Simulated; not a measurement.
# Ru4Th2, PBE: a self-consistent calculation at fixed positions

Program: an electronic-structure code (development build), plane waves with its own PAW datasets. The cell is disordered. It was generated, and needn't be a real material.

## Input

Lengths are in Å, energies in eV and positions fractional. Keys for the starting density, mixing and convergence are left out.

```yaml
crystal:
  lattice:
    - [4.865284, 0.042022, 0.196083]
    - [0.137325, 4.382459, 1.07326]
    - [-0.289125, -3.488319, 5.023088]
  atoms:
    - { symbol: Ru, position: [0.844323, 0.336306, 0.955036] }
    - { symbol: Ru, position: [0.854863, 0.74076, 0.766205] }
    - { symbol: Ru, position: [0.513945, 0.680558, 0.449774] }
    - { symbol: Ru, position: [0.044522, 0.7709, 0.2946] }
    - { symbol: Th, position: [0.503717, 0.031348, 0.160085] }
    - { symbol: Th, position: [0.334849, 0.329267, 0.714407] }
kpoints:
  mp_grid: { grid: [4, 4, 3], shift: [0.5, 0.5, 0.0] }
magnetization:
  spin_polarized: false
scf:
  occupations: { method: fermi_dirac }
  lower_state_search: "off"
hamiltonian:
  pseudopotentials: { kind: paw }
  xc: pbe
basis:
  ecutwfc: 420
```

## Result

- Free energy: -49980.4269 eV per cell, -8330.0712 eV per atom (its zero depends on the PAW datasets)
- Energy extrapolated to zero smearing: -49980.2948 eV per cell
- Valence electrons: 88
- k-points at the start of the run: 24
- Spin: not polarised

Electrons near each atom are the smooth valence density's integral over a sphere (radii in Å: Ru 1.40, Th 1.40). The spheres may overlap, only waves up to 11 Å⁻¹ are summed, and the values aren't ionic charges.

| Atom | Electrons |
|---|---|
| Ru 1 | 15.45 |
| Ru 2 | 15.33 |
| Ru 3 | 15.46 |
| Ru 4 | 15.13 |
| Th 5 | 8.84 |
| Th 6 | 8.79 |

Long-wave Fourier components of the smooth valence density, as its integral over the cell times exp(-iG·r), in electrons:

| h k l | d, Å | Re | Im |
|---|---|---|---|
| 0 0 1 | 5.713 | 0.37 | 1.12 |
| 1 0 0 | 4.864 | 3.44 | 12.4 |
| 0 1 0 | 4.208 | -7.33 | 18.0 |
| 0 1 -1 | 4.180 | -7.90 | -11.3 |
| 1 0 -1 | 3.707 | 21.9 | 7.47 |
| 1 0 1 | 3.700 | 2.66 | 14.7 |
| 1 1 0 | 3.255 | -3.09 | 0.97 |
| 1 1 -1 | 3.244 | -2.96 | 8.83 |
| 1 -1 0 | 3.115 | 1.07 | -8.06 |
| 1 -1 1 | 3.101 | -17.0 | 5.91 |
| 0 1 1 | 2.924 | 8.04 | -23.8 |
| 0 1 -2 | 2.895 | 1.75 | -6.95 |
| 0 0 2 | 2.857 | -6.26 | 12.6 |
| 1 1 1 | 2.540 | -1.43 | -10.4 |

This state isn't known to be the ground state.
